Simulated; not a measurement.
# Bi2Pd2Sr2, PBEsol: a self-consistent calculation at fixed positions

Program: an electronic-structure code (development build), plane waves with its own PAW datasets. The cell is a known structure type with other elements put in, at an estimated volume. It was generated, and needn't be a real material.

## Input

Lengths are in Å, energies in eV and positions fractional. Keys for the starting density, mixing and convergence are left out.

```yaml
crystal:
  lattice:
    - [2.37622483, 4.11574236, 0.0]
    - [-2.37622483, 4.11574236, 0.0]
    - [0.0, 0.0, 8.98841332]
  atoms:
    - { symbol: Bi, position: [0.3333, 0.3334, 0.75] }
    - { symbol: Bi, position: [0.6666, 0.6667, 0.25] }
    - { symbol: Pd, position: [0.0, 0.0, 0.0] }
    - { symbol: Pd, position: [0.0, 0.0, 0.5] }
    - { symbol: Sr, position: [0.3333, 0.3334, 0.25] }
    - { symbol: Sr, position: [0.6666, 0.6667, 0.75] }
kpoints:
  mp_grid: { grid: [5, 5, 2], shift: [0.0, 0.0, 0.0] }
magnetization:
  spin_polarized: false
scf:
  occupations: { method: fermi_dirac }
  lower_state_search: "off"
hamiltonian:
  pseudopotentials: { kind: paw }
  xc: pbesol
basis:
  ecutwfc: 420
```

## Result

- Free energy: -45278.0106 eV per cell, -7546.3351 eV per atom (its zero depends on the PAW datasets)
- Energy extrapolated to zero smearing: -45277.9171 eV per cell
- Valence electrons: 86
- k-points at the start of the run: 18
- Spin: not polarised

Electrons near each atom are the smooth valence density's integral over a sphere (radii in Å: Bi 1.40, Pd 1.40, Sr 1.40). The spheres may overlap, only waves up to 11 Å⁻¹ are summed, and the values aren't ionic charges.

| Atom | Electrons |
|---|---|
| Bi 1 | 13.04 |
| Bi 2 | 13.04 |
| Pd 3 | 16.96 |
| Pd 4 | 16.96 |
| Sr 5 | 8.31 |
| Sr 6 | 8.31 |

Long-wave Fourier components of the smooth valence density, as its integral over the cell times exp(-iG·r), in electrons:

| h k l | d, Å | Re | Im |
|---|---|---|---|
| 0 0 2 | 4.494 | -6.08 | 0.00 |
| 1 1 0 | 4.116 | 11.8 | 0.00 |
| 0 1 0 | 4.116 | 11.8 | 0.01 |
| 1 0 0 | 4.116 | 11.8 | -0.01 |
| 1 1 1 | 3.742 | -6.81 | 0.00 |
| 1 1 -1 | 3.742 | 6.81 | 0.00 |
| 0 1 1 | 3.742 | 6.81 | 0.00 |
| 0 1 -1 | 3.742 | -6.81 | 0.00 |
| 1 0 1 | 3.742 | 6.81 | 0.00 |
| 1 0 -1 | 3.742 | -6.81 | 0.00 |
| 1 1 2 | 3.035 | 36.2 | 0.00 |
| 1 1 -2 | 3.035 | 36.2 | 0.00 |
| 0 1 2 | 3.035 | 36.2 | 0.00 |
| 0 1 -2 | 3.035 | 36.2 | 0.00 |

This state isn't known to be the ground state.
